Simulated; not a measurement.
# TbTe, a composed functional: a self-consistent calculation at fixed positions

Program: an electronic-structure code (development build), plane waves with its own PAW datasets. The cell is a known structure type with other elements put in, at an estimated volume. It was generated, and needn't be a real material.

## Input

Lengths are in Å, energies in eV and positions fractional. Keys for the starting density, mixing and convergence are left out.

```yaml
crystal:
  lattice:
    - [0.0, 3.120726, 3.120726]
    - [3.120726, 0.0, 3.120726]
    - [3.120726, 3.120726, 0.0]
  atoms:
    - { symbol: Tb, position: [0.0, 0.0, 0.0] }
    - { symbol: Te, position: [0.5, 0.5, 0.5] }
kpoints:
  mp_grid: { grid: [3, 3, 3], shift: [0, 0, 0] }
magnetization:
  spin_polarized: false
scf:
  occupations: { method: fermi_dirac }
hamiltonian:
  pseudopotentials: { kind: paw }
  xc:
    exchange: pbe
    correlation: pbe
    exx: { coeff: 0.17, omega: 0.178 }
basis:
  ecutwfc: 420
```

## Result

The hybrid ran on the mesh above. Its free energy and density were then corrected to a 5×5×5 mesh, by adding the change that a PBE run showed between the two meshes.

- Free energy: -16924.4723 eV per cell, -8462.2361 eV per atom (its zero depends on the PAW datasets)
- Valence electrons: 35
- Spin: not polarised

Electrons near each atom are the smooth valence density's integral over a sphere (radii in Å: Tb 1.40, Te 1.40). The spheres may overlap, only waves up to 11 Å⁻¹ are summed, and the values aren't ionic charges.

| Atom | Electrons |
|---|---|
| Tb 1 | 16.79 |
| Te 2 | 14.31 |

Long-wave Fourier components of the smooth valence density, as its integral over the cell times exp(-iG·r), in electrons:

| h k l | d, Å | Re | Im |
|---|---|---|---|
| 0 0 1 | 3.603 | 2.23 | 0.00 |
| 0 1 0 | 3.603 | 2.23 | 0.00 |
| 1 0 0 | 3.603 | 2.23 | 0.00 |
| 1 1 1 | 3.603 | 2.22 | 0.00 |
| 0 1 1 | 3.121 | 21.7 | 0.00 |
| 1 0 1 | 3.121 | 21.7 | 0.00 |
| 1 1 0 | 3.121 | 21.7 | 0.00 |
| 0 1 -1 | 2.207 | 15.5 | 0.00 |
| 1 0 -1 | 2.207 | 15.5 | 0.00 |
| 1 1 2 | 2.207 | 15.5 | 0.00 |
| 1 -1 0 | 2.207 | 15.5 | 0.00 |
| 1 2 1 | 2.207 | 15.5 | 0.00 |
| 2 1 1 | 2.207 | 15.5 | 0.00 |
| 0 1 2 | 1.882 | 1.70 | 0.00 |

A later search on this cell and these settings reached a lower state, so the state above isn't the ground state.
